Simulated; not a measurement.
# InS, r2SCAN: a self-consistent calculation at fixed positions

Program: an electronic-structure code (development build), plane waves with its own PAW datasets. The cell is a known structure type with other elements put in, at an estimated volume. It was generated, and needn't be a real material.

## Input

Lengths are in Å, energies in eV and positions fractional. Keys for the starting density, mixing and convergence are left out.

```yaml
crystal:
  lattice:
    - [0.0, 2.762656, 2.762656]
    - [2.762656, 0.0, 2.762656]
    - [2.762656, 2.762656, 0.0]
  atoms:
    - { symbol: In, position: [0.0, 0.0, 0.0] }
    - { symbol: S, position: [0.5, 0.5, 0.5] }
kpoints:
  mp_grid: { grid: [6, 6, 6], shift: [0.0, 0.0, 0.0] }
magnetization:
  spin_polarized: false
scf:
  occupations: { method: fermi_dirac }
  lower_state_search: "off"
hamiltonian:
  pseudopotentials: { kind: paw }
  xc: r2scan
basis:
  ecutwfc: 500
```

## Result

- Free energy: -6518.6513 eV per cell, -3259.3257 eV per atom (its zero depends on the PAW datasets)
- Energy extrapolated to zero smearing: -6518.6306 eV per cell
- Valence electrons: 19
- k-points at the start of the run: 16
- Spin: not polarised

Electrons near each atom are the smooth valence density's integral over a sphere (radii in Å: In 1.40, S 1.32). The spheres may overlap, only waves up to 11 Å⁻¹ are summed, and the values aren't ionic charges.

| Atom | Electrons |
|---|---|
| In 1 | 11.38 |
| S 2 | 5.35 |

Long-wave Fourier components of the smooth valence density, as the integral over the cell of the density times exp(-iG·r), in electrons:

| h k l | d, Å | Re | Im |
|---|---|---|---|
| 0 0 1 | 3.190 | 5.01 | 0.00 |
| 0 1 0 | 3.190 | 5.01 | 0.00 |
| 1 0 0 | 3.190 | 5.01 | 0.00 |
| 1 1 1 | 3.190 | 5.01 | 0.00 |
| 0 1 1 | 2.763 | 9.28 | 0.00 |
| 1 0 1 | 2.763 | 9.28 | 0.00 |
| 1 1 0 | 2.763 | 9.28 | 0.00 |
| 0 1 -1 | 1.954 | 5.29 | 0.00 |
| 1 0 -1 | 1.954 | 5.29 | 0.00 |
| 1 1 2 | 1.954 | 5.29 | 0.00 |
| 1 -1 0 | 1.954 | 5.29 | 0.00 |
| 1 2 1 | 1.954 | 5.29 | 0.00 |
| 2 1 1 | 1.954 | 5.29 | 0.00 |
| 0 1 2 | 1.666 | 3.38 | 0.00 |

This state isn't known to be the ground state.
